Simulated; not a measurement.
# S6PdTa2, a composed functional: a self-consistent calculation at fixed positions

Program: an electronic-structure code (development build), plane waves with its own PAW datasets. The cell matches entry 4344384 of the Crystallography Open Database, at 0.976 times its volume per atom.

## Input

Lengths are in Å, energies in eV and positions fractional. Keys for the starting density, mixing and convergence are left out.

```yaml
crystal:
  lattice:
    - [5.84610764, 1.62284417, 0.0]
    - [5.84610764, -1.62284417, 0.0]
    - [4.28613381, 0.0, -8.91388822]
  atoms:
    - { symbol: S, position: [0.01129, 0.01129, 0.75896] }
    - { symbol: S, position: [0.98871, 0.98871, 0.24104] }
    - { symbol: Pd, position: [0.0, 0.0, 0.0] }
    - { symbol: S, position: [0.78096, 0.78096, 0.12722] }
    - { symbol: S, position: [0.21904, 0.21904, 0.87278] }
    - { symbol: Ta, position: [0.31514, 0.31514, 0.29367] }
    - { symbol: Ta, position: [0.68486, 0.68486, 0.70633] }
    - { symbol: S, position: [0.34127, 0.34127, 0.53991] }
    - { symbol: S, position: [0.65873, 0.65873, 0.46009] }
kpoints:
  mp_grid: { grid: [6, 6, 2], shift: [0.0, 0.0, 0.0] }
magnetization:
  spin_polarized: false
scf:
  occupations: { method: gaussian, width: 0.2039 }
  lower_state_search: "off"
hamiltonian:
  pseudopotentials: { kind: paw }
  xc:
    exchange: { pbe: { weight: 1.0, kappa: 1.109, mu: 0.2336 } }
    correlation: pbe
basis:
  ecutwfc: 420
```

## Result

- Free energy: -32356.2089 eV per cell, -3595.1343 eV per atom (its zero depends on the PAW datasets)
- Energy extrapolated to zero smearing: -32356.1896 eV per cell
- Valence electrons: 80
- k-points at the start of the run: 26
- Spin: not polarised

Electrons near each atom are the smooth valence density's integral over a sphere (radii in Å: S 1.32, Pd 1.40, Ta 1.40). The spheres may overlap, only waves up to 11 Å⁻¹ are summed, and the values aren't ionic charges.

| Atom | Electrons |
|---|---|
| S 1 | 5.47 |
| S 2 | 5.47 |
| Pd 3 | 17.59 |
| S 4 | 5.50 |
| S 5 | 5.50 |
| Ta 6 | 11.36 |
| Ta 7 | 11.36 |
| S 8 | 5.48 |
| S 9 | 5.48 |

Long-wave Fourier components of the smooth valence density, as its integral over the cell times exp(-iG·r), in electrons:

| h k l | d, Å | Re | Im |
|---|---|---|---|
| 0 0 1 | 8.914 | 8.23 | 0.00 |
| 1 1 1 | 5.759 | 34.3 | 0.00 |
| 1 1 0 | 5.269 | -1.52 | 0.00 |
| 1 1 2 | 4.497 | 14.3 | 0.00 |
| 0 0 2 | 4.457 | -2.27 | 0.00 |
| 1 1 -1 | 3.861 | 2.29 | 0.00 |
| 1 1 3 | 3.263 | -0.10 | 0.00 |
| 0 1 0 | 3.102 | 10.0 | 0.00 |
| 1 0 0 | 3.102 | 10.0 | 0.00 |
| 0 1 1 | 3.053 | 10.7 | 0.00 |
| 1 0 1 | 3.053 | 10.7 | 0.00 |
| 0 0 3 | 2.971 | 12.5 | 0.00 |
| 2 2 1 | 2.889 | 5.02 | 0.00 |
| 2 2 2 | 2.879 | 5.91 | 0.00 |

This state isn't known to be the ground state.
